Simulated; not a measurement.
# KDyS2, PBE: a self-consistent calculation at fixed positions

Program: an electronic-structure code (development build), plane waves with its own PAW datasets. The cell matches entry 2020012 of the Crystallography Open Database, at 0.991 times its volume per atom.

## Input

Lengths are in Å, energies in eV and positions fractional. Keys for the starting density, mixing and convergence are left out.

```yaml
crystal:
  lattice:
    - [2.009556, 3.480652, 0.0]
    - [-2.009556, 3.480652, 0.0]
    - [-2.009556, 1.160214, 7.27425]
  atoms:
    - { symbol: K, position: [0.0, 0.0, 0.0] }
    - { symbol: Dy, position: [0.5, 0.0, 0.5] }
    - { symbol: S, position: [0.2345, 0.531, 0.7035] }
    - { symbol: S, position: [0.7655, 0.469, 0.2965] }
kpoints:
  mp_grid: { grid: [5, 5, 3], shift: [0.0, 0.0, 0.0] }
magnetization:
  spin_polarized: false
scf:
  occupations: { method: fermi_dirac, width: 0.0183 }
  lower_state_search: "off"
hamiltonian:
  pseudopotentials: { kind: paw }
  xc: pbe
basis:
  ecutwfc: 420
```

## Result

- Free energy: -13950.2033 eV per cell, -3487.5508 eV per atom (its zero depends on the PAW datasets)
- Energy extrapolated to zero smearing: -13950.1852 eV per cell
- Valence electrons: 41
- k-points at the start of the run: 24
- Spin: not polarised

Electrons near each atom are the smooth valence density's integral over a sphere (radii in Å: K 1.40, Dy 1.40, S 1.32). The spheres may overlap, only waves up to 11 Å⁻¹ are summed, and the values aren't ionic charges.

| Atom | Electrons |
|---|---|
| K 1 | 7.87 |
| Dy 2 | 17.86 |
| S 3 | 5.36 |
| S 4 | 5.36 |

Long-wave Fourier components of the smooth valence density, as its integral over the cell times exp(-iG·r), in electrons:

| h k l | d, Å | Re | Im |
|---|---|---|---|
| 0 0 1 | 7.274 | -13.3 | 0.00 |
| 0 0 2 | 3.637 | 14.2 | 0.00 |
| 1 0 0 | 3.437 | -7.44 | 0.00 |
| 0 1 1 | 3.437 | -7.44 | 0.00 |
| 1 1 0 | 3.437 | -7.44 | 0.00 |
| 0 1 0 | 3.316 | 12.8 | 0.00 |
| 1 0 -1 | 3.316 | 12.8 | 0.00 |
| 1 1 1 | 3.316 | 12.8 | 0.00 |
| 0 1 2 | 2.934 | 22.2 | 0.00 |
| 1 0 1 | 2.934 | 22.2 | 0.00 |
| 1 1 -1 | 2.934 | 22.2 | 0.00 |
| 1 0 -2 | 2.721 | -5.09 | 0.00 |
| 0 1 -1 | 2.721 | -5.09 | 0.00 |
| 1 1 2 | 2.721 | -5.09 | 0.00 |

This state isn't known to be the ground state.
